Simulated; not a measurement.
# Hf2In2O7, a composed functional: a self-consistent calculation at fixed positions

Program: an electronic-structure code (development build), plane waves with its own PAW datasets. The cell is a crystal's, with a point defect. It was generated, and needn't be a real material.

## Input

Lengths are in Å, energies in eV and positions fractional. Keys for the starting density, mixing and convergence are left out.

```yaml
crystal:
  lattice:
    - [-3.42547, 3.5002, 3.161144]
    - [3.438342, -3.475574, 3.14819]
    - [3.447492, 3.497596, -3.134003]
  atoms:
    - { symbol: Hf, position: [0.857434, 0.149712, 0.76553] }
    - { symbol: Hf, position: [0.12734, 0.887499, 0.256642] }
    - { symbol: In, position: [0.377601, 0.617006, 0.768225] }
    - { symbol: In, position: [0.627431, 0.343839, 0.249207] }
    - { symbol: O, position: [0.241778, 0.167817, 0.071411] }
    - { symbol: O, position: [0.624408, 0.187748, 0.458692] }
    - { symbol: O, position: [0.204168, 0.255078, 0.557951] }
    - { symbol: O, position: [0.719173, 0.824441, 0.937128] }
    - { symbol: O, position: [0.784557, 0.738794, 0.468293] }
    - { symbol: O, position: [0.380389, 0.7705, 0.556268] }
    - { symbol: O, position: [0.801184, 0.340364, 0.073296] }
kpoints:
  mp_grid: { grid: [4, 4, 4], shift: [0.5, 0.0, 0.0] }
magnetization:
  spin_polarized: false
scf:
  occupations: { method: fermi_dirac }
  lower_state_search: "off"
hamiltonian:
  pseudopotentials: { kind: paw }
  xc: { exchange: rpbe, correlation: lda }
total_charge: 1
basis:
  ecutwfc: 420
```

## Result

- Free energy: -47000.6383 eV per cell, -4272.7853 eV per atom (its zero depends on the PAW datasets)
- Energy extrapolated to zero smearing: -47000.5353 eV per cell
- Valence electrons: 119
- k-points at the start of the run: 32
- Spin: not polarised

Electrons near each atom are the smooth valence density's integral over a sphere (radii in Å: Hf 1.40, In 1.40, O 0.95). The spheres may overlap, only waves up to 11 Å⁻¹ are summed, and the values aren't ionic charges.

| Atom | Electrons |
|---|---|
| Hf 1 | 23.90 |
| Hf 2 | 23.59 |
| In 3 | 13.95 |
| In 4 | 13.95 |
| O 5 | 5.78 |
| O 6 | 5.94 |
| O 7 | 5.87 |
| O 8 | 5.97 |
| O 9 | 5.66 |
| O 10 | 5.82 |
| O 11 | 6.04 |

Long-wave Fourier components of the smooth valence density, as its integral over the cell times exp(-iG·r), in electrons:

| h k l | d, Å | Re | Im |
|---|---|---|---|
| 0 0 1 | 4.924 | -3.80 | -1.54 |
| 1 -1 0 | 4.893 | -0.47 | 0.62 |
| 1 0 0 | 4.704 | 9.85 | 7.04 |
| 0 1 -1 | 4.668 | -10.2 | -1.42 |
| 0 1 0 | 4.661 | 20.4 | -9.24 |
| 1 0 -1 | 4.642 | 20.2 | 8.80 |
| 1 -1 1 | 3.499 | -56.5 | 0.51 |
| 1 -1 -1 | 3.443 | 59.7 | 3.49 |
| 1 1 -1 | 3.155 | 1.26 | -3.29 |
| 1 0 1 | 2.812 | -7.77 | 2.17 |
| 2 -1 0 | 2.796 | -8.00 | -13.9 |
| 0 1 -2 | 2.792 | -2.25 | -1.45 |
| 0 1 1 | 2.788 | 8.20 | -8.11 |
| 1 -2 1 | 2.785 | -5.20 | -9.52 |

This state isn't known to be the ground state.
